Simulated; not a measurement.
# O6Pb2TeMg, PBEsol: a self-consistent calculation at fixed positions

Program: an electronic-structure code (development build), plane waves with its own PAW datasets. The cell matches entry 1008898 of the Crystallography Open Database, at 1.016 times its volume per atom.

## Input

Lengths are in Å, energies in eV and positions fractional. Keys for the starting density, mixing and convergence are left out.

```yaml
crystal:
  lattice:
    - [0.0, 4.020652, 4.020652]
    - [4.020652, 0.0, 4.020652]
    - [4.020652, 4.020652, 0.0]
  atoms:
    - { symbol: O, position: [0.7392, 0.2608, 0.2608] }
    - { symbol: O, position: [0.2608, 0.7392, 0.2608] }
    - { symbol: O, position: [0.2608, 0.7392, 0.7392] }
    - { symbol: O, position: [0.7392, 0.2608, 0.7392] }
    - { symbol: O, position: [0.2608, 0.2608, 0.7392] }
    - { symbol: O, position: [0.7392, 0.7392, 0.2608] }
    - { symbol: Pb, position: [0.25, 0.25, 0.25] }
    - { symbol: Pb, position: [0.75, 0.75, 0.75] }
    - { symbol: Te, position: [0.5, 0.5, 0.5] }
    - { symbol: Mg, position: [0.0, 0.0, 0.0] }
kpoints:
  mp_grid: { grid: [4, 4, 4], shift: [0.0, 0.0, 0.0] }
magnetization:
  spin_polarized: false
scf:
  occupations: { method: fermi_dirac }
  lower_state_search: "off"
hamiltonian:
  pseudopotentials: { kind: paw }
  xc: pbesol
basis:
  ecutwfc: 420
```

## Result

- Free energy: -35688.1293 eV per cell, -3568.8129 eV per atom (its zero depends on the PAW datasets)
- Energy extrapolated to zero smearing: -35688.1293 eV per cell
- Valence electrons: 90
- k-points at the start of the run: 8
- Spin: not polarised

Electrons near each atom are the smooth valence density's integral over a sphere (radii in Å: O 0.95, Pb 1.40, Te 1.40, Mg 1.40). The spheres may overlap, only waves up to 11 Å⁻¹ are summed, and the values aren't ionic charges.

| Atom | Electrons |
|---|---|
| O 1 | 5.71 |
| O 2 | 5.71 |
| O 3 | 5.71 |
| O 4 | 5.71 |
| O 5 | 5.71 |
| O 6 | 5.71 |
| Pb 7 | 11.75 |
| Pb 8 | 11.75 |
| Te 9 | 15.42 |
| Mg 10 | 9.49 |

Long-wave Fourier components of the smooth valence density, as its integral over the cell times exp(-iG·r), in electrons:

| h k l | d, Å | Re | Im |
|---|---|---|---|
| 0 0 1 | 4.643 | -5.99 | 0.00 |
| 0 1 0 | 4.643 | -5.99 | 0.00 |
| 1 0 0 | 4.643 | -5.99 | 0.00 |
| 1 1 1 | 4.643 | -5.99 | 0.00 |
| 0 1 1 | 4.021 | 10.6 | 0.00 |
| 1 0 1 | 4.021 | 10.6 | 0.00 |
| 1 1 0 | 4.021 | 10.6 | 0.00 |
| 0 1 -1 | 2.843 | 21.1 | 0.00 |
| 1 0 -1 | 2.843 | 21.1 | 0.00 |
| 1 1 2 | 2.843 | 21.1 | 0.00 |
| 1 2 1 | 2.843 | 21.1 | 0.00 |
| 1 -1 0 | 2.843 | 21.1 | 0.00 |
| 2 1 1 | 2.843 | 21.1 | 0.00 |
| 0 1 2 | 2.425 | -0.61 | 0.00 |

This state isn't known to be the ground state.
